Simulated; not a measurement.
# F6KTlCs2, a composed functional: a self-consistent calculation at fixed positions

Program: an electronic-structure code (development build), plane waves with its own PAW datasets. The cell is a known structure type with other elements put in, at an estimated volume. It was generated, and needn't be a real material.

## Input

Lengths are in Å, energies in eV and positions fractional. Keys for the starting density, mixing and convergence are left out.

```yaml
crystal:
  lattice:
    - [0.0, 4.653131, 4.653131]
    - [4.653131, 0.0, 4.653131]
    - [4.653131, 4.653131, 0.0]
  atoms:
    - { symbol: F, position: [0.77, 0.23, 0.23] }
    - { symbol: F, position: [0.23, 0.77, 0.23] }
    - { symbol: F, position: [0.23, 0.77, 0.77] }
    - { symbol: F, position: [0.77, 0.23, 0.77] }
    - { symbol: F, position: [0.23, 0.23, 0.77] }
    - { symbol: F, position: [0.77, 0.77, 0.23] }
    - { symbol: K, position: [0.5, 0.5, 0.5] }
    - { symbol: Tl, position: [0.0, 0.0, 0.0] }
    - { symbol: Cs, position: [0.25, 0.25, 0.25] }
    - { symbol: Cs, position: [0.75, 0.75, 0.75] }
kpoints:
  mp_grid: { grid: [2, 2, 2], shift: [0, 0, 0] }
magnetization:
  spin_polarized: false
scf:
  occupations: { method: fermi_dirac, width: 0.1323 }
hamiltonian:
  pseudopotentials: { kind: paw }
  xc:
    exchange: hjs_pbesol
    correlation: pbesol
    exx: { coeff: 0.159, omega: 0.284 }
basis:
  ecutwfc: 420
```

## Result

The hybrid ran on the mesh above. Its free energy and density were then corrected to a 4×4×4 mesh, by adding the change that a PBEsol run showed between the two meshes.

- Free energy: -28868.2430 eV per cell, -2886.8243 eV per atom (its zero depends on the PAW datasets)
- Valence electrons: 82
- k-points at the start of the run: 3
- Spin: not polarised

Electrons near each atom are the smooth valence density's integral over a sphere (radii in Å: F 0.96, K 1.40, Tl 1.40, Cs 1.40). The spheres may overlap, only waves up to 11 Å⁻¹ are summed, and the values aren't ionic charges.

| Atom | Electrons |
|---|---|
| F 1 | 6.70 |
| F 2 | 6.70 |
| F 3 | 6.70 |
| F 4 | 6.70 |
| F 5 | 6.70 |
| F 6 | 6.70 |
| K 7 | 7.92 |
| Tl 8 | 11.38 |
| Cs 9 | 6.68 |
| Cs 10 | 6.68 |

Long-wave Fourier components of the smooth valence density, as its integral over the cell times exp(-iG·r), in electrons:

| h k l | d, Å | Re | Im |
|---|---|---|---|
| 0 0 1 | 5.373 | 7.92 | 0.00 |
| 0 1 0 | 5.373 | 7.92 | 0.00 |
| 1 0 0 | 5.373 | 7.92 | 0.00 |
| 1 1 1 | 5.373 | 7.92 | 0.00 |
| 0 1 1 | 4.653 | 18.7 | 0.00 |
| 1 0 1 | 4.653 | 18.7 | 0.00 |
| 1 1 0 | 4.653 | 18.7 | 0.00 |
| 0 1 -1 | 3.290 | 9.19 | 0.00 |
| 1 0 -1 | 3.290 | 9.19 | 0.00 |
| 1 1 2 | 3.290 | 9.19 | 0.00 |
| 1 -1 0 | 3.290 | 9.19 | 0.00 |
| 1 2 1 | 3.290 | 9.19 | 0.00 |
| 2 1 1 | 3.290 | 9.19 | 0.00 |
| 0 1 2 | 2.806 | 0.40 | 0.00 |

This state isn't known to be the ground state.
